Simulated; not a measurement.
# Pb2Ti2O6, PBE +U: a self-consistent calculation at fixed positions

Program: an electronic-structure code (development build), plane waves with its own PAW datasets. The cell matches entry 2107531 of the Crystallography Open Database, at 0.991 times its volume per atom.

## Input

Lengths are in Å, energies in eV and positions fractional. Keys for the starting density, mixing and convergence are left out.

```yaml
crystal:
  lattice:
    - [3.95254068, 3.95254068, 0.0]
    - [0.0, 3.95254068, 3.95254068]
    - [3.95254068, 0.0, 3.95254068]
  atoms:
    - { symbol: Pb, position: [0.0, 0.0, 0.0] }
    - { symbol: Pb, position: [0.5, 0.5, 0.5] }
    - { symbol: Ti, position: [0.25, 0.25, 0.25] }
    - { symbol: Ti, position: [0.75, 0.75, 0.75] }
    - { symbol: O, position: [0.0, 0.5, 0.0] }
    - { symbol: O, position: [0.5, 0.0, 0.5] }
    - { symbol: O, position: [0.0, 0.0, 0.5] }
    - { symbol: O, position: [0.5, 0.5, 0.0] }
    - { symbol: O, position: [0.0, 0.5, 0.5] }
    - { symbol: O, position: [0.5, 0.0, 0.0] }
kpoints:
  mp_grid: { grid: [4, 4, 4], shift: [0.0, 0.0, 0.0] }
magnetization:
  spin_polarized: true
scf:
  occupations: { method: fermi_dirac }
hamiltonian:
  pseudopotentials: { kind: paw }
  xc: pbe
  hubbard: { projectors: atomic, sites: [{ species: Ti, l: d, u_eff: 4.38 }] }
basis:
  ecutwfc: 420
```

## Result

- Free energy: -32214.7415 eV per cell, -3221.4742 eV per atom (its zero depends on the PAW datasets)
- Energy extrapolated to zero smearing: -32214.7415 eV per cell
- Valence electrons: 88
- k-points at the start of the run: 8
- Spin: collinear, with every site's spin moment under 0.01 μB

Electrons near each atom are the smooth valence density's integral over a sphere (radii in Å: Pb 1.40, Ti 1.40, O 0.95). The spheres may overlap, only waves up to 11 Å⁻¹ are summed, and the values aren't ionic charges.

| Atom | Electrons |
|---|---|
| Pb 1 | 11.78 |
| Pb 2 | 11.78 |
| Ti 3 | 11.78 |
| Ti 4 | 11.78 |
| O 5 | 5.70 |
| O 6 | 5.70 |
| O 7 | 5.70 |
| O 8 | 5.70 |
| O 9 | 5.70 |
| O 10 | 5.70 |

Long-wave Fourier components of the smooth valence density, as its integral over the cell times exp(-iG·r), in electrons:

| h k l | d, Å | Re | Im |
|---|---|---|---|
| 1 0 1 | 3.953 | -8.63 | 0.00 |
| 1 1 0 | 3.953 | -8.63 | 0.00 |
| 0 1 1 | 3.953 | -8.63 | 0.00 |
| 0 1 -1 | 2.795 | 18.6 | 0.00 |
| 1 0 -1 | 2.795 | 18.6 | 0.00 |
| 1 1 2 | 2.795 | 18.6 | 0.00 |
| 1 2 1 | 2.795 | 18.6 | 0.00 |
| 1 -1 0 | 2.795 | 18.6 | 0.00 |
| 2 1 1 | 2.795 | 18.6 | 0.00 |
| 2 2 2 | 2.282 | 21.0 | 0.00 |
| 0 0 2 | 2.282 | 21.0 | 0.00 |
| 0 2 0 | 2.282 | 21.0 | 0.00 |
| 2 0 0 | 2.282 | 21.0 | 0.00 |
| 2 0 2 | 1.976 | 35.7 | 0.00 |

This state isn't known to be the ground state.
